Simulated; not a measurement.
# Cu2Sc2O4, PBE: a self-consistent calculation at fixed positions

Program: an electronic-structure code (development build), plane waves with its own PAW datasets. The cell matches entry 4000157 of the Crystallography Open Database, at 1.034 times its volume per atom.

## Input

Lengths are in Å, energies in eV and positions fractional. Keys for the starting density, mixing and convergence are left out.

```yaml
crystal:
  lattice:
    - [3.25189578, 0.0, 0.0]
    - [-1.62594789, 2.81622688, 0.0]
    - [0.0, 0.0, 11.53526691]
  atoms:
    - { symbol: Cu, position: [0.3333, 0.6667, 0.25] }
    - { symbol: Cu, position: [0.6666, 0.3333, 0.75] }
    - { symbol: Sc, position: [0.0, 0.0, 0.0] }
    - { symbol: Sc, position: [0.0, 0.0, 0.5] }
    - { symbol: O, position: [0.3333, 0.6667, 0.08941] }
    - { symbol: O, position: [0.6666, 0.3333, 0.58941] }
    - { symbol: O, position: [0.3333, 0.6667, 0.41059] }
    - { symbol: O, position: [0.6667, 0.3334, 0.91059] }
kpoints:
  mp_grid: { grid: [6, 6, 2], shift: [0.0, 0.0, 0.5] }
magnetization:
  spin_polarized: false
scf:
  occupations: { method: gaussian, width: 0.1265 }
hamiltonian:
  pseudopotentials: { kind: paw }
  xc: pbe
basis:
  ecutwfc: 420
```

## Result

- Free energy: -19800.7591 eV per cell, -2475.0949 eV per atom (its zero depends on the PAW datasets)
- Energy extrapolated to zero smearing: -19800.7591 eV per cell
- Valence electrons: 84
- k-points at the start of the run: 36
- Spin: not polarised

Electrons near each atom are the smooth valence density's integral over a sphere (radii in Å: Cu 1.40, Sc 1.40, O 0.95). The spheres may overlap, only waves up to 11 Å⁻¹ are summed, and the values aren't ionic charges.

| Atom | Electrons |
|---|---|
| Cu 1 | 18.91 |
| Cu 2 | 18.91 |
| Sc 3 | 9.88 |
| Sc 4 | 9.88 |
| O 5 | 5.75 |
| O 6 | 5.75 |
| O 7 | 5.75 |
| O 8 | 5.75 |

Long-wave Fourier components of the smooth valence density, as its integral over the cell times exp(-iG·r), in electrons:

| h k l | d, Å | Re | Im |
|---|---|---|---|
| 0 0 2 | 5.768 | -7.09 | 0.00 |
| 0 0 4 | 2.884 | 29.9 | 0.00 |
| 0 1 0 | 2.816 | -10.9 | 0.00 |
| 1 0 0 | 2.816 | -10.9 | -0.01 |
| 1 -1 0 | 2.816 | -10.9 | -0.01 |
| 0 1 1 | 2.736 | 31.8 | 0.00 |
| 0 1 -1 | 2.736 | -31.8 | 0.00 |
| 1 0 1 | 2.736 | -31.8 | -0.01 |
| 1 0 -1 | 2.736 | 31.8 | 0.01 |
| 1 -1 1 | 2.736 | 31.8 | 0.01 |
| 1 -1 -1 | 2.736 | -31.8 | -0.01 |
| 0 1 2 | 2.531 | 20.6 | 0.00 |
| 0 1 -2 | 2.531 | 20.6 | 0.00 |
| 1 0 2 | 2.531 | 20.6 | 0.01 |

This state isn't known to be the ground state.
